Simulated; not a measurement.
# MnCdSn2Ir2, r2SCAN: a self-consistent calculation at fixed positions

Program: an electronic-structure code (development build), plane waves with its own PAW datasets. The cell is a crystal's, with a point defect. It was generated, and needn't be a real material.

## Input

Lengths are in Å, energies in eV and positions fractional. Keys for the starting density, mixing and convergence are left out.

```yaml
crystal:
  lattice:
    - [-3.211401, 6.498547, 3.268148]
    - [3.298358, 0.01773, 3.319645]
    - [3.265646, 3.251175, 0.050442]
  atoms:
    - { symbol: Mn, position: [0.038009, 0.078853, 0.915768] }
    - { symbol: Cd, position: [0.510887, 0.569557, 0.945769] }
    - { symbol: Sn, position: [0.090928, 0.333355, 0.264282] }
    - { symbol: Sn, position: [0.641952, 0.951251, 0.135304] }
    - { symbol: Ir, position: [0.266063, 0.713682, 0.518323] }
    - { symbol: Ir, position: [0.707813, 0.265633, 0.471739] }
kpoints:
  mp_grid: { grid: [3, 5, 5], shift: [0.5, 0.0, 0.5] }
magnetization:
  spin_polarized: false
scf:
  occupations: { method: fermi_dirac }
  lower_state_search: "off"
hamiltonian:
  pseudopotentials: { kind: paw }
  xc: r2scan
basis:
  ecutwfc: 500
```

## Result

- Free energy: -48141.3172 eV per cell, -8023.5529 eV per atom (its zero depends on the PAW datasets)
- Energy extrapolated to zero smearing: -48141.1894 eV per cell
- Valence electrons: 97
- k-points at the start of the run: 38
- Spin: not polarised

Electrons near each atom are the smooth valence density's integral over a sphere (radii in Å: Mn 1.40, Cd 1.40, Sn 1.40, Ir 1.40). The spheres may overlap, only waves up to 11 Å⁻¹ are summed, and the values aren't ionic charges.

| Atom | Electrons |
|---|---|
| Mn 1 | 14.15 |
| Cd 2 | 18.75 |
| Sn 3 | 12.31 |
| Sn 4 | 12.42 |
| Ir 5 | 15.67 |
| Ir 6 | 15.85 |

Long-wave Fourier components of the smooth valence density, as its integral over the cell times exp(-iG·r), in electrons:

| h k l | d, Å | Re | Im |
|---|---|---|---|
| 1 0 0 | 7.486 | -7.83 | 0.48 |
| 0 1 0 | 3.966 | -3.19 | -5.00 |
| 0 1 1 | 3.963 | -2.85 | 2.53 |
| 1 0 1 | 3.907 | -0.07 | 2.04 |
| 1 1 1 | 3.810 | -1.85 | 9.34 |
| 1 -1 0 | 3.782 | -0.14 | 26.8 |
| 2 0 0 | 3.743 | 5.34 | -29.2 |
| 0 0 1 | 3.733 | 6.12 | -6.31 |
| 1 1 0 | 3.281 | 26.8 | -10.2 |
| 1 -1 -1 | 3.260 | 28.8 | -0.19 |
| 2 0 1 | 3.246 | 27.1 | -0.07 |
| 2 1 1 | 3.018 | -1.23 | 2.48 |
| 2 -1 0 | 2.989 | 8.24 | -3.20 |
| 1 0 -1 | 2.965 | -8.54 | 5.59 |

This state isn't known to be the ground state.
